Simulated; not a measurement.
# SnLuAu, HSE06: a self-consistent calculation at fixed positions

Program: an electronic-structure code (development build), plane waves with its own PAW datasets. The cell is strained, with displaced atoms. It was generated, and needn't be a real material.

## Input

Lengths are in Å, energies in eV and positions fractional. Keys for the starting density, mixing and convergence are left out.

```yaml
crystal:
  lattice:
    - [-0.079034, 3.40441, 3.291957]
    - [3.385153, -0.072205, 3.285128]
    - [3.29173, 3.304159, 0.021217]
  atoms:
    - { symbol: Sn, position: [0.895492, 0.078067, 0.043069] }
    - { symbol: Lu, position: [0.430954, 0.46048, 0.566637] }
    - { symbol: Au, position: [0.200322, 0.106976, 0.394488] }
kpoints:
  mp_grid: { grid: [3, 3, 3], shift: [0, 0, 0] }
magnetization:
  spin_polarized: false
scf:
  occupations: { method: fermi_dirac, width: 0.0399 }
hamiltonian:
  pseudopotentials: { kind: paw }
  xc: hse06
basis:
  ecutwfc: 420
```

## Result

The hybrid ran on the mesh above. Its free energy and density were then corrected to a 5×5×5 mesh, by adding the change that a PBE run showed between the two meshes.

- Free energy: -33914.1801 eV per cell, -11304.7267 eV per atom (its zero depends on the PAW datasets)
- Valence electrons: 58
- k-points at the start of the run: 14
- Spin: not polarised

Electrons near each atom are the smooth valence density's integral over a sphere (radii in Å: Sn 1.40, Lu 1.40, Au 1.40). The spheres may overlap, only waves up to 11 Å⁻¹ are summed, and the values aren't ionic charges.

| Atom | Electrons |
|---|---|
| Sn 1 | 12.43 |
| Lu 2 | 22.87 |
| Au 3 | 18.14 |

Long-wave Fourier components of the smooth valence density, as the integral over the cell of the density times exp(-iG·r), in electrons:

| h k l | d, Å | Re | Im |
|---|---|---|---|
| 1 0 0 | 3.934 | -5.46 | -15.6 |
| 0 1 0 | 3.924 | 0.94 | -18.3 |
| 1 1 1 | 3.817 | -13.0 | 7.26 |
| 0 0 1 | 3.784 | -19.1 | -3.33 |
| 1 0 1 | 3.387 | 15.9 | 10.9 |
| 0 1 1 | 3.375 | 11.6 | -9.18 |
| 1 1 0 | 3.278 | 18.2 | 0.97 |
| 1 -1 0 | 2.454 | 25.3 | 3.57 |
| 2 1 1 | 2.366 | 24.0 | 17.9 |
| 1 2 1 | 2.357 | 21.1 | 11.9 |
| 1 0 -1 | 2.346 | 16.4 | 24.4 |
| 0 1 -1 | 2.345 | 15.4 | 16.2 |
| 1 1 2 | 2.332 | 27.4 | -9.57 |
| 2 0 1 | 2.068 | -6.88 | 6.06 |

This state isn't known to be the ground state.
